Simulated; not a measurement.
# O3VSm, PBE: a self-consistent calculation at fixed positions

Program: an electronic-structure code (development build), plane waves with its own PAW datasets. The cell matches entry 4124860 of the Crystallography Open Database, at 0.993 times its volume per atom.

## Input

Lengths are in Å, energies in eV and positions fractional. Keys for the starting density, mixing and convergence are left out.

```yaml
crystal:
  lattice:
    - [3.880967, 0.0, 0.0]
    - [0.0, 3.880967, 0.0]
    - [0.0, 0.0, 3.880967]
  atoms:
    - { symbol: O, position: [0.5, 0.5, 0.0] }
    - { symbol: O, position: [0.0, 0.5, 0.5] }
    - { symbol: O, position: [0.5, 0.0, 0.5] }
    - { symbol: V, position: [0.5, 0.5, 0.5] }
    - { symbol: Sm, position: [0.0, 0.0, 0.0] }
kpoints:
  mp_grid: { grid: [5, 5, 5], shift: [0.5, 0.5, 0.5] }
magnetization:
  spin_polarized: false
scf:
  occupations: { method: fermi_dirac, width: 0.0442 }
  lower_state_search: "off"
hamiltonian:
  pseudopotentials: { kind: paw }
  xc: pbe
basis:
  ecutwfc: 420
```

## Result

- Free energy: -12860.9628 eV per cell, -2572.1926 eV per atom (its zero depends on the PAW datasets)
- Energy extrapolated to zero smearing: -12860.8795 eV per cell
- Valence electrons: 47
- k-points at the start of the run: 10
- Spin: not polarised

Electrons near each atom are the smooth valence density's integral over a sphere (radii in Å: O 0.95, V 1.40, Sm 1.40). The spheres may overlap, only waves up to 11 Å⁻¹ are summed, and the values aren't ionic charges.

| Atom | Electrons |
|---|---|
| O 1 | 5.72 |
| O 2 | 5.72 |
| O 3 | 5.72 |
| V 4 | 13.40 |
| Sm 5 | 13.61 |

Long-wave Fourier components of the smooth valence density, as the integral over the cell of the density times exp(-iG·r), in electrons:

| h k l | d, Å | Re | Im |
|---|---|---|---|
| 0 0 1 | 3.881 | -4.03 | 0.00 |
| 0 1 0 | 3.881 | -4.03 | 0.00 |
| 1 0 0 | 3.881 | -4.03 | 0.00 |
| 0 1 1 | 2.744 | 11.4 | 0.00 |
| 0 1 -1 | 2.744 | 11.4 | 0.00 |
| 1 0 1 | 2.744 | 11.4 | 0.00 |
| 1 0 -1 | 2.744 | 11.4 | 0.00 |
| 1 1 0 | 2.744 | 11.4 | 0.00 |
| 1 -1 0 | 2.744 | 11.4 | 0.00 |
| 1 1 1 | 2.241 | 10.2 | 0.00 |
| 1 1 -1 | 2.241 | 10.2 | 0.00 |
| 1 -1 1 | 2.241 | 10.2 | 0.00 |
| 1 -1 -1 | 2.241 | 10.2 | 0.00 |
| 0 0 2 | 1.940 | 19.0 | 0.00 |

This state isn't known to be the ground state. Spin polarisation was switched off, and a magnetic state may lie much lower.
